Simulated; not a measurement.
# CsHgBr3, r2SCAN: a self-consistent calculation at fixed positions

Program: an electronic-structure code (development build), plane waves with its own PAW datasets. The cell is strained, with displaced atoms. It was generated, and needn't be a real material.

## Input

Lengths are in Å, energies in eV and positions fractional. Keys for the starting density, mixing and convergence are left out.

```yaml
crystal:
  lattice:
    - [5.873291, 0.004014, -0.010933]
    - [0.004014, 5.887625, -0.003227]
    - [-0.010933, -0.003227, 5.876779]
  atoms:
    - { symbol: Cs, position: [0.003464, 0.970032, 0.015717] }
    - { symbol: Hg, position: [0.568138, 0.493792, 0.516471] }
    - { symbol: Br, position: [0.046999, 0.535269, 0.451264] }
    - { symbol: Br, position: [0.52366, 0.970536, 0.531154] }
    - { symbol: Br, position: [0.515118, 0.514147, 0.978469] }
kpoints:
  mp_grid: { grid: [3, 3, 3], shift: [0.0, 0.5, 0.5] }
magnetization:
  spin_polarized: false
scf:
  occupations: { method: methfessel_paxton, width: 0.0185 }
  lower_state_search: "off"
hamiltonian:
  pseudopotentials: { kind: paw }
  xc: r2scan
basis:
  ecutwfc: 500
```

## Result

- Free energy: -27897.7729 eV per cell, -5579.5546 eV per atom (its zero depends on the PAW datasets)
- Energy extrapolated to zero smearing: -27897.7729 eV per cell
- Valence electrons: 50
- k-points at the start of the run: 14
- Spin: not polarised

Electrons near each atom are the smooth valence density's integral over a sphere (radii in Å: Cs 1.40, Hg 1.40, Br 1.40). The spheres may overlap, only waves up to 11 Å⁻¹ are summed, and the values aren't ionic charges.

| Atom | Electrons |
|---|---|
| Cs 1 | 6.66 |
| Hg 2 | 18.32 |
| Br 3 | 6.02 |
| Br 4 | 6.03 |
| Br 5 | 6.03 |

Long-wave Fourier components of the smooth valence density, as its integral over the cell times exp(-iG·r), in electrons:

| h k l | d, Å | Re | Im |
|---|---|---|---|
| 0 1 0 | 5.888 | -16.5 | 3.33 |
| 0 0 1 | 5.877 | -16.1 | 1.32 |
| 1 0 0 | 5.873 | -15.1 | 6.77 |
| 1 0 -1 | 4.162 | 15.7 | -0.71 |
| 0 1 -1 | 4.162 | 15.1 | 0.64 |
| 1 1 0 | 4.161 | 14.9 | -3.75 |
| 0 1 1 | 4.157 | 15.5 | -0.35 |
| 1 -1 0 | 4.155 | 14.1 | -6.13 |
| 1 0 1 | 4.146 | 13.2 | -10.1 |
| 1 1 -1 | 3.401 | -0.31 | 1.93 |
| 1 -1 -1 | 3.396 | 1.19 | 2.14 |
| 1 1 1 | 3.390 | 2.10 | 5.28 |
| 1 -1 1 | 3.390 | 1.97 | 5.75 |
| 0 2 0 | 2.944 | 22.7 | 1.40 |

This state isn't known to be the ground state.
